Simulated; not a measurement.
# Sr2Co2As8, PBE: a self-consistent calculation at fixed positions

Program: an electronic-structure code (development build), plane waves with its own PAW datasets. The cell is a known structure type with other elements put in, then strained and with its atoms displaced. It was generated, and needn't be a real material.

## Input

Lengths are in Å, energies in eV and positions fractional. Keys for the starting density, mixing and convergence are left out.

```yaml
crystal:
  lattice:
    - [4.433823, -0.001011, 0.002188]
    - [2.218772, -8.138008, 0.00178]
    - [-0.003134, 0.000533, -6.336438]
  atoms:
    - { symbol: Sr, position: [0.345046, 0.307809, 0.957181] }
    - { symbol: Sr, position: [0.672519, 0.689264, 0.462478] }
    - { symbol: Co, position: [0.910351, 0.163182, 0.392776] }
    - { symbol: Co, position: [0.070407, 0.84828, 0.912063] }
    - { symbol: As, position: [0.854708, 0.307393, 0.696203] }
    - { symbol: As, position: [0.145888, 0.691655, 0.196668] }
    - { symbol: As, position: [0.048341, 0.934779, 0.577884] }
    - { symbol: As, position: [0.950658, 0.076696, 0.051653] }
    - { symbol: As, position: [0.801567, 0.393626, 0.225892] }
    - { symbol: As, position: [0.179152, 0.600491, 0.706056] }
    - { symbol: As, position: [0.409638, 0.155785, 0.365225] }
    - { symbol: As, position: [0.582996, 0.835405, 0.887948] }
kpoints:
  mp_grid: { grid: [4, 3, 3], shift: [0.5, 0.5, 0.5] }
magnetization:
  spin_polarized: false
scf:
  occupations: { method: fermi_dirac }
  lower_state_search: "off"
hamiltonian:
  pseudopotentials: { kind: paw }
  xc: pbe
basis:
  ecutwfc: 420
```

## Result

- Free energy: -56186.3835 eV per cell, -4682.1986 eV per atom (its zero depends on the PAW datasets)
- Energy extrapolated to zero smearing: -56186.2409 eV per cell
- Valence electrons: 174
- k-points at the start of the run: 18
- Spin: not polarised

Electrons near each atom are the smooth valence density's integral over a sphere (radii in Å: Sr 1.40, Co 1.39, As 1.40). The spheres may overlap, only waves up to 11 Å⁻¹ are summed, and the values aren't ionic charges.

| Atom | Electrons |
|---|---|
| Sr 1 | 8.38 |
| Sr 2 | 8.39 |
| Co 3 | 17.89 |
| Co 4 | 17.95 |
| As 5 | 14.08 |
| As 6 | 14.10 |
| As 7 | 14.25 |
| As 8 | 14.46 |
| As 9 | 14.27 |
| As 10 | 14.11 |
| As 11 | 14.17 |
| As 12 | 14.14 |

Long-wave Fourier components of the smooth valence density, as its integral over the cell times exp(-iG·r), in electrons:

| h k l | d, Å | Re | Im |
|---|---|---|---|
| 0 1 0 | 8.137 | 19.3 | -1.63 |
| 0 0 1 | 6.336 | 1.58 | -1.01 |
| 0 1 -1 | 5.000 | 26.3 | 16.9 |
| 0 1 1 | 4.999 | -19.6 | 17.8 |
| 1 1 0 | 4.278 | 39.0 | -0.37 |
| 1 0 0 | 4.277 | 44.9 | 2.05 |
| 0 2 0 | 4.069 | -27.1 | -0.87 |
| 1 1 -1 | 3.547 | 7.83 | 10.8 |
| 1 0 -1 | 3.547 | -8.27 | -9.62 |
| 1 1 1 | 3.544 | -5.80 | 10.7 |
| 1 0 1 | 3.544 | 7.77 | -4.51 |
| 1 2 0 | 3.434 | -9.77 | -3.59 |
| 1 -1 0 | 3.432 | -11.4 | -0.58 |
| 0 2 -1 | 3.424 | 28.1 | 22.2 |

This state isn't known to be the ground state.
